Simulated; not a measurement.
# O4CaGeLi2, PBE: a self-consistent calculation at fixed positions

Program: an electronic-structure code (development build), plane waves with its own PAW datasets. The cell is strained, with displaced atoms. It was generated, and needn't be a real material. It carries a charge of -1 e.

## Input

Lengths are in Å, energies in eV and positions fractional. Keys for the starting density, mixing and convergence are left out.

```yaml
crystal:
  lattice:
    - [-2.685424, 2.567275, 3.315348]
    - [2.580073, -2.514732, 3.192264]
    - [2.603032, 2.432339, -3.274389]
  atoms:
    - { symbol: O, position: [0.35093, 0.348584, 0.39113] }
    - { symbol: O, position: [0.658328, 0.049222, 0.005593] }
    - { symbol: O, position: [0.94983, 0.944109, 0.609455] }
    - { symbol: O, position: [0.051794, 0.642905, 0.000762] }
    - { symbol: Ca, position: [0.506184, 0.511464, 0.002226] }
    - { symbol: Ge, position: [0.004403, 0.001015, 0.00304] }
    - { symbol: Li, position: [0.764397, 0.251466, 0.510736] }
    - { symbol: Li, position: [0.241734, 0.753645, 0.488784] }
kpoints:
  mp_grid: { grid: [5, 5, 5], shift: [0.0, 0.0, 0.0] }
magnetization:
  spin_polarized: false
scf:
  occupations: { method: gaussian, width: 0.189 }
  lower_state_search: "off"
hamiltonian:
  pseudopotentials: { kind: paw }
  xc: pbe
total_charge: -1
basis:
  ecutwfc: 420
```

## Result

- Free energy: -8786.6010 eV per cell, -1098.3251 eV per atom (its zero depends on the PAW datasets)
- Energy extrapolated to zero smearing: -8786.5738 eV per cell
- Valence electrons: 55
- k-points at the start of the run: 63
- Spin: not polarised

Electrons near each atom are the smooth valence density's integral over a sphere (radii in Å: O 0.95, Ca 1.40, Ge 1.40, Li 1.40). The spheres may overlap, only waves up to 11 Å⁻¹ are summed, and the values aren't ionic charges.

| Atom | Electrons |
|---|---|
| O 1 | 5.86 |
| O 2 | 5.80 |
| O 3 | 5.89 |
| O 4 | 5.83 |
| Ca 5 | 8.73 |
| Ge 6 | 15.69 |
| Li 7 | 3.98 |
| Li 8 | 3.97 |

Long-wave Fourier components of the smooth valence density, as the integral over the cell of the density times exp(-iG·r), in electrons:

| h k l | d, Å | Re | Im |
|---|---|---|---|
| 1 0 -1 | 4.116 | 8.18 | -0.37 |
| 1 0 0 | 3.993 | 8.24 | 0.09 |
| 0 1 0 | 3.991 | 7.56 | 0.48 |
| 0 1 -1 | 3.933 | 7.75 | 0.10 |
| 1 -1 0 | 3.655 | 14.8 | 0.22 |
| 0 0 1 | 3.540 | 14.9 | -0.49 |
| 1 1 -1 | 3.252 | 6.21 | -0.65 |
| 1 -1 -1 | 2.590 | 4.15 | 0.59 |
| 1 -1 1 | 2.499 | 4.33 | 0.37 |
| 2 0 -1 | 2.471 | 15.9 | -14.2 |
| 1 1 -2 | 2.408 | 15.3 | 12.1 |
| 0 2 -1 | 2.390 | 16.5 | -13.8 |
| 1 1 0 | 2.382 | 15.7 | 12.3 |
| 2 -1 -1 | 2.219 | 1.78 | -6.72 |

This state isn't known to be the ground state.
